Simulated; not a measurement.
# Ho2Ti2S2O5, PBEsol: a self-consistent calculation at fixed positions

Program: an electronic-structure code (development build), plane waves with its own PAW datasets. The cell is a known structure type with other elements put in, at an estimated volume. It was generated, and needn't be a real material.

## Input

Lengths are in Å, energies in eV and positions fractional. Keys for the starting density, mixing and convergence are left out.

```yaml
crystal:
  lattice:
    - [0.0, 3.824757, 0.0]
    - [3.824757, 0.0, 0.0]
    - [1.912379, 1.912379, -11.49931]
  atoms:
    - { symbol: Ho, position: [0.16616, 0.16616, 0.66768] }
    - { symbol: Ho, position: [0.83384, 0.83384, 0.33232] }
    - { symbol: Ti, position: [0.57811, 0.57811, 0.84378] }
    - { symbol: Ti, position: [0.42189, 0.42189, 0.15622] }
    - { symbol: S, position: [0.70368, 0.70368, 0.59264] }
    - { symbol: S, position: [0.29632, 0.29632, 0.40736] }
    - { symbol: O, position: [0.5, 0.5, 0.0] }
    - { symbol: O, position: [0.0975, 0.5975, 0.805] }
    - { symbol: O, position: [0.5975, 0.0975, 0.805] }
    - { symbol: O, position: [0.9025, 0.4025, 0.195] }
    - { symbol: O, position: [0.4025, 0.9025, 0.195] }
kpoints:
  mp_grid: { grid: [5, 5, 2], shift: [0.0, 0.0, 0.0] }
magnetization:
  spin_polarized: false
scf:
  occupations: { method: gaussian, width: 0.0169 }
  lower_state_search: "off"
hamiltonian:
  pseudopotentials: { kind: paw }
  xc: pbesol
basis:
  ecutwfc: 420
```

## Result

- Free energy: -31950.4848 eV per cell, -2904.5895 eV per atom (its zero depends on the PAW datasets)
- Energy extrapolated to zero smearing: -31950.4776 eV per cell
- Valence electrons: 108
- k-points at the start of the run: 18
- Spin: not polarised

Electrons near each atom are the smooth valence density's integral over a sphere (radii in Å: Ho 1.40, Ti 1.40, S 1.32, O 0.95). The spheres may overlap, only waves up to 11 Å⁻¹ are summed, and the values aren't ionic charges.

| Atom | Electrons |
|---|---|
| Ho 1 | 18.90 |
| Ho 2 | 18.90 |
| Ti 3 | 11.95 |
| Ti 4 | 11.95 |
| S 5 | 5.32 |
| S 6 | 5.32 |
| O 7 | 5.73 |
| O 8 | 5.69 |
| O 9 | 5.69 |
| O 10 | 5.69 |
| O 11 | 5.69 |

Long-wave Fourier components of the smooth valence density, as its integral over the cell times exp(-iG·r), in electrons:

| h k l | d, Å | Re | Im |
|---|---|---|---|
| 0 0 1 | 11.499 | -2.85 | 0.00 |
| 0 0 2 | 5.750 | -33.9 | 0.00 |
| 0 0 3 | 3.833 | 3.65 | 0.00 |
| 0 1 1 | 3.773 | -6.21 | 0.00 |
| 1 0 1 | 3.773 | -6.21 | 0.00 |
| 0 1 0 | 3.773 | -6.21 | 0.00 |
| 1 0 0 | 3.773 | -6.21 | 0.00 |
| 0 1 2 | 3.422 | -30.7 | 0.00 |
| 0 1 -1 | 3.422 | -30.7 | 0.00 |
| 1 0 2 | 3.422 | -30.7 | 0.00 |
| 1 0 -1 | 3.422 | -30.7 | 0.00 |
| 0 1 3 | 2.941 | 14.4 | 0.00 |
| 0 1 -2 | 2.941 | 14.4 | 0.00 |
| 1 0 3 | 2.941 | 14.4 | 0.00 |

This state isn't known to be the ground state.
